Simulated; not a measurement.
# CoO, r2SCAN: a self-consistent calculation at fixed positions

Program: an electronic-structure code (development build), plane waves with its own PAW datasets. The cell is a known structure type with other elements put in, then strained and with its atoms displaced. It was generated, and needn't be a real material.

## Input

Lengths are in Å, energies in eV and positions fractional. Keys for the starting density, mixing and convergence are left out.

```yaml
crystal:
  lattice:
    - [-0.086528, 2.09703, 2.092831]
    - [1.996655, -0.031827, 2.03813]
    - [1.95761, 2.003284, 0.007218]
  atoms:
    - { symbol: Co, position: [0.01349, 0.951893, 0.987944] }
    - { symbol: O, position: [0.490738, 0.485832, 0.522463] }
kpoints:
  mp_grid: { grid: [7, 7, 8], shift: [0.0, 0.5, 0.5] }
magnetization:
  spin_polarized: false
scf:
  occupations: { method: fermi_dirac }
  lower_state_search: "off"
hamiltonian:
  pseudopotentials: { kind: paw }
  xc: r2scan
basis:
  ecutwfc: 500
```

## Result

- Free energy: -5698.5720 eV per cell, -2849.2860 eV per atom (its zero depends on the PAW datasets)
- Energy extrapolated to zero smearing: -5698.5368 eV per cell
- Valence electrons: 23
- k-points at the start of the run: 196
- Spin: not polarised

Electrons near each atom are the smooth valence density's integral over a sphere (radii in Å: Co 1.39, O 0.95). The spheres may overlap, only waves up to 11 Å⁻¹ are summed, and the values aren't ionic charges.

| Atom | Electrons |
|---|---|
| Co 1 | 17.06 |
| O 2 | 5.76 |

Long-wave Fourier components of the smooth valence density, as its integral over the cell times exp(-iG·r), in electrons:

| h k l | d, Å | Re | Im |
|---|---|---|---|
| 1 0 0 | 2.457 | 7.40 | -1.19 |
| 0 1 0 | 2.372 | 6.82 | 2.96 |
| 1 1 1 | 2.321 | 6.75 | 3.13 |
| 0 0 1 | 2.312 | 7.21 | 1.34 |
| 1 0 1 | 2.062 | 13.0 | -0.35 |
| 1 1 0 | 2.061 | 12.7 | 2.59 |
| 0 1 1 | 2.017 | 12.1 | 3.44 |
| 1 -1 0 | 1.488 | 8.36 | -2.74 |
| 2 1 1 | 1.479 | 8.62 | 1.57 |
| 1 0 -1 | 1.458 | 8.48 | -0.78 |
| 0 1 -1 | 1.437 | 8.17 | 1.89 |
| 1 2 1 | 1.426 | 7.13 | 3.92 |
| 1 1 2 | 1.400 | 7.59 | 2.15 |
| 2 0 1 | 1.276 | 4.45 | -0.51 |

This state isn't known to be the ground state.
